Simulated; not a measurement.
# Ag2YIn, PBE: a self-consistent calculation at fixed positions

Program: an electronic-structure code (development build), plane waves with its own PAW datasets. The cell matches entry 1509655 of the Crystallography Open Database, at 1.008 times its volume per atom.

## Input

Lengths are in Å, energies in eV and positions fractional. Keys for the starting density, mixing and convergence are left out.

```yaml
crystal:
  lattice:
    - [0.0, 3.466186, 3.466186]
    - [3.466186, 0.0, 3.466186]
    - [3.466186, 3.466186, 0.0]
  atoms:
    - { symbol: Ag, position: [0.25, 0.25, 0.25] }
    - { symbol: Ag, position: [0.75, 0.75, 0.75] }
    - { symbol: "Y", position: [0.5, 0.5, 0.5] }
    - { symbol: In, position: [0.0, 0.0, 0.0] }
kpoints:
  mp_grid: { grid: [5, 5, 5], shift: [0.0, 0.0, 0.0] }
magnetization:
  spin_polarized: false
scf:
  occupations: { method: fermi_dirac }
  lower_state_search: "off"
hamiltonian:
  pseudopotentials: { kind: paw }
  xc: pbe
basis:
  ecutwfc: 420
```

## Result

- Free energy: -24629.1679 eV per cell, -6157.2920 eV per atom (its zero depends on the PAW datasets)
- Energy extrapolated to zero smearing: -24629.1440 eV per cell
- Valence electrons: 62
- k-points at the start of the run: 10
- Spin: not polarised

Electrons near each atom are the smooth valence density's integral over a sphere (radii in Å: Ag 1.40, Y 1.40, In 1.40). The spheres may overlap, only waves up to 11 Å⁻¹ are summed, and the values aren't ionic charges.

| Atom | Electrons |
|---|---|
| Ag 1 | 18.14 |
| Ag 2 | 18.14 |
| Y 3 | 8.90 |
| In 4 | 11.49 |

Long-wave Fourier components of the smooth valence density, as the integral over the cell of the density times exp(-iG·r), in electrons:

| h k l | d, Å | Re | Im |
|---|---|---|---|
| 0 1 0 | 4.002 | 2.44 | 0.00 |
| 1 0 0 | 4.002 | 2.44 | 0.00 |
| 0 0 1 | 4.002 | 2.44 | 0.00 |
| 1 1 1 | 4.002 | 2.44 | 0.00 |
| 1 1 0 | 3.466 | -13.2 | 0.00 |
| 0 1 1 | 3.466 | -13.2 | 0.00 |
| 1 0 1 | 3.466 | -13.2 | 0.00 |
| 1 2 1 | 2.451 | 31.3 | 0.00 |
| 1 -1 0 | 2.451 | 31.3 | 0.00 |
| 2 1 1 | 2.451 | 31.3 | 0.00 |
| 0 1 -1 | 2.451 | 31.3 | 0.00 |
| 1 0 -1 | 2.451 | 31.3 | 0.00 |
| 1 1 2 | 2.451 | 31.3 | 0.00 |
| 0 2 1 | 2.090 | 1.91 | 0.00 |

This state isn't known to be the ground state.
